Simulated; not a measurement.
# Na2Ge2Al2, r2SCAN with spin-orbit coupling: a self-consistent calculation at fixed positions

Program: an electronic-structure code (development build), plane waves with its own PAW datasets. The cell is strained, with displaced atoms. It was generated, and needn't be a real material.

## Input

Lengths are in Å, energies in eV and positions fractional. Keys for the starting density, mixing and convergence are left out.

```yaml
crystal:
  lattice:
    - [4.243297, 0.110504, -0.01848]
    - [0.110504, 4.240523, 0.119514]
    - [-0.032962, 0.213168, 7.770747]
  atoms:
    - { symbol: Na, position: [0.277639, 0.248297, 0.653895] }
    - { symbol: Na, position: [0.838041, 0.75445, 0.369167] }
    - { symbol: Ge, position: [0.2527, 0.208521, 0.236203] }
    - { symbol: Ge, position: [0.763966, 0.743719, 0.77255] }
    - { symbol: Al, position: [0.718106, 0.208106, 0.986739] }
    - { symbol: Al, position: [0.210442, 0.77286, 0.98499] }
kpoints:
  mp_grid: { grid: [4, 4, 3], shift: [0.0, 0.5, 0.0] }
magnetization:
  noncollinear: true
  spin_orbit: true
scf:
  occupations: { method: fermi_dirac, width: 0.0624 }
hamiltonian:
  pseudopotentials: { kind: paw_fr }
  xc: r2scan
basis:
  ecutwfc: 500
```

## Result

- Free energy: -12658.5485 eV per cell, -2109.7581 eV per atom (its zero depends on the PAW datasets)
- Energy extrapolated to zero smearing: -12658.5411 eV per cell
- Valence electrons: 52
- k-points at the start of the run: 24
- Spin: spinor wavefunctions, with every site's spin moment under 0.01 μB

Electrons near each atom are the smooth valence density's integral over a sphere (radii in Å: Na 1.40, Ge 1.40, Al 1.40). The spheres may overlap, only waves up to 11 Å⁻¹ are summed, and the values aren't ionic charges.

| Atom | Electrons |
|---|---|
| Na 1 | 8.26 |
| Na 2 | 8.26 |
| Ge 3 | 12.82 |
| Ge 4 | 13.00 |
| Al 5 | 1.93 |
| Al 6 | 1.94 |

Long-wave Fourier components of the smooth valence density, as the integral over the cell of the density times exp(-iG·r), in electrons:

| h k l | d, Å | Re | Im |
|---|---|---|---|
| 0 0 1 | 7.761 | -2.77 | 1.07 |
| 1 0 0 | 4.239 | 3.53 | -1.01 |
| 0 1 0 | 4.231 | 3.37 | 0.47 |
| 0 0 2 | 3.881 | -22.7 | 1.98 |
| 0 1 1 | 3.806 | -9.83 | -3.48 |
| 1 0 -1 | 3.737 | 9.64 | 3.11 |
| 1 0 1 | 3.703 | -12.9 | -2.24 |
| 0 1 -1 | 3.631 | 10.2 | 3.04 |
| 1 1 0 | 3.076 | -30.7 | 3.19 |
| 0 1 2 | 2.943 | -18.9 | 1.38 |
| 1 -1 0 | 2.919 | 30.0 | -8.45 |
| 1 1 1 | 2.893 | 5.01 | -4.44 |
| 1 0 -2 | 2.878 | 15.3 | -2.64 |
| 1 0 2 | 2.847 | -16.2 | 6.88 |

This state isn't known to be the ground state.
